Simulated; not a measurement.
# La2Cu4Si2Li, LDA: a self-consistent calculation at fixed positions

Program: an electronic-structure code (development build), plane waves with its own PAW datasets. The cell is a known structure type with other elements put in, at an estimated volume. It was generated, and needn't be a real material.

## Input

Lengths are in Å, energies in eV and positions fractional. Keys for the starting density, mixing and convergence are left out.

```yaml
crystal:
  lattice:
    - [4.03447151, 0.0, 0.0]
    - [2.01723576, -10.24984698, 0.0]
    - [0.0, 0.0, -4.25263048]
  atoms:
    - { symbol: La, position: [0.16537, 0.66926, 0.0] }
    - { symbol: La, position: [0.83463, 0.33074, 0.0] }
    - { symbol: Cu, position: [0.05651, 0.88698, 0.5], spin: 1.0 }
    - { symbol: Cu, position: [0.94349, 0.11302, 0.5], spin: 1.0 }
    - { symbol: Cu, position: [0.4433, 0.1134, 0.0], spin: 1.0 }
    - { symbol: Cu, position: [0.5567, 0.8866, 0.0], spin: 1.0 }
    - { symbol: Si, position: [0.28647, 0.42706, 0.5] }
    - { symbol: Si, position: [0.71353, 0.57294, 0.5] }
    - { symbol: Li, position: [0.0, 0.0, 0.0] }
kpoints:
  mp_grid: { grid: [5, 2, 4], shift: [0.5, 0.0, 0.0] }
magnetization:
  spin_polarized: true
scf:
  occupations: { method: fermi_dirac }
hamiltonian:
  pseudopotentials: { kind: paw }
  xc: lda
basis:
  ecutwfc: 420
```

## Result

- Free energy: -39793.1499 eV per cell, -4421.4611 eV per atom (its zero depends on the PAW datasets)
- Energy extrapolated to zero smearing: -39793.0904 eV per cell
- Valence electrons: 109
- k-points at the start of the run: 18
- Spin: collinear, with every site's spin moment under 0.01 μB

Electrons near each atom are the smooth valence density's integral over a sphere (radii in Å: La 1.40, Cu 1.40, Si 1.40, Li 1.40). The spheres may overlap, only waves up to 11 Å⁻¹ are summed, and the values aren't ionic charges.

| Atom | Electrons |
|---|---|
| La 1 | 8.26 |
| La 2 | 8.26 |
| Cu 3 | 18.37 |
| Cu 4 | 18.37 |
| Cu 5 | 18.42 |
| Cu 6 | 18.42 |
| Si 7 | 3.31 |
| Si 8 | 3.31 |
| Li 9 | 3.47 |

Long-wave Fourier components of the smooth valence density, as its integral over the cell times exp(-iG·r), in electrons:

| h k l | d, Å | Re | Im |
|---|---|---|---|
| 0 1 0 | 10.250 | 42.8 | 0.00 |
| 0 2 0 | 5.125 | 7.99 | 0.00 |
| 0 0 1 | 4.253 | 10.6 | 0.00 |
| 1 0 0 | 3.958 | 7.17 | 0.00 |
| 1 1 0 | 3.958 | 7.17 | 0.00 |
| 0 1 1 | 3.928 | -0.19 | 0.00 |
| 0 1 -1 | 3.928 | -0.19 | 0.00 |
| 1 2 0 | 3.474 | -5.80 | 0.00 |
| 1 -1 0 | 3.474 | -5.80 | 0.00 |
| 0 3 0 | 3.417 | -21.6 | 0.00 |
| 0 2 1 | 3.273 | -4.59 | 0.00 |
| 0 2 -1 | 3.273 | -4.59 | 0.00 |
| 1 1 1 | 2.897 | -47.5 | 0.00 |
| 1 1 -1 | 2.897 | -47.5 | 0.00 |

This state isn't known to be the ground state.
